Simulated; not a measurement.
# MnFeSiNi, revPBE: a self-consistent calculation at fixed positions

Program: an electronic-structure code (development build), plane waves with its own PAW datasets. The cell is a known structure type with other elements put in, at an estimated volume. It was generated, and needn't be a real material.

## Input

Lengths are in Å, energies in eV and positions fractional. Keys for the starting density, mixing and convergence are left out.

```yaml
crystal:
  lattice:
    - [3.59938034, 0.0, 0.0]
    - [0.0, 3.59938034, 0.0]
    - [0.0, 0.0, 3.59938034]
  atoms:
    - { symbol: Mn, position: [0.0, 0.0, 0.0], spin: 3.78, spin_axis: [0.18635, 0.25165, -0.94971] }
    - { symbol: Fe, position: [0.0, 0.5, 0.5], spin: 3.36, spin_axis: [-0.22937, -0.76096, -0.6069] }
    - { symbol: Si, position: [0.5, 0.0, 0.5] }
    - { symbol: Ni, position: [0.5, 0.5, 0.0], spin: 1.68, spin_axis: [0.4304, 0.08286, 0.89883] }
kpoints:
  mp_grid: { grid: [5, 5, 5], shift: [0.5, 0.5, 0.5] }
magnetization:
  noncollinear: true
  spin_orbit: false
scf:
  occupations: { method: fermi_dirac, width: 0.0472 }
hamiltonian:
  pseudopotentials: { kind: paw }
  xc: revpbe
basis:
  ecutwfc: 420
```

## Result

The moments were held by a constraint that the input above leaves out: spin_locking {"lock_directions": true}.

- Free energy: -14868.4204 eV per cell, -3717.1051 eV per atom (its zero depends on the PAW datasets)
- Energy extrapolated to zero smearing: -14868.4060 eV per cell
- Valence electrons: 53
- k-points at the start of the run: 27
- Spin: spinor wavefunctions
- Total spin moment of the cell: about (0.0, -0.9, -3.6) μB

Electrons near each atom are the smooth valence density's integral over a sphere (radii in Å: Mn 1.40, Fe 1.40, Si 1.40, Ni 1.38). The spheres may overlap, only waves up to 11 Å⁻¹ are summed, and the values aren't ionic charges. The spin moments are the program's own, under a smooth weight round each atom that overlaps its neighbours', so an atom can show some of a neighbour's spin and they needn't add up to the total.

| Atom | Electrons | Spin moment (x, y, z), μB |
|---|---|---|
| Mn 1 | 14.86 | 0.45, 0.60, -2.30 |
| Fe 2 | 15.99 | -0.45, -1.50, -1.22 |
| Si 3 | 3.75 | 0.00, 0.00, 0.02 |
| Ni 4 | 18.01 | 0.00, -0.01, -0.04 |

Long-wave Fourier components of the smooth valence density, as its integral over the cell times exp(-iG·r), in electrons:

| h k l | d, Å | Re | Im |
|---|---|---|---|
| 0 0 1 | 3.599 | 12.1 | 0.00 |
| 0 1 0 | 3.599 | -14.1 | 0.00 |
| 1 0 0 | 3.599 | 7.72 | 0.00 |
| 0 1 1 | 2.545 | 6.50 | 0.00 |
| 0 1 -1 | 2.545 | 6.50 | 0.00 |
| 1 0 1 | 2.545 | -12.9 | 0.00 |
| 1 0 -1 | 2.545 | -12.9 | 0.00 |
| 1 1 0 | 2.545 | 10.9 | 0.00 |
| 1 -1 0 | 2.545 | 10.9 | 0.00 |
| 1 1 1 | 2.078 | 27.3 | 0.00 |
| 1 1 -1 | 2.078 | 27.3 | 0.00 |
| 1 -1 1 | 2.078 | 27.3 | 0.00 |
| 1 -1 -1 | 2.078 | 27.3 | 0.00 |
| 0 0 2 | 1.800 | 23.4 | 0.00 |
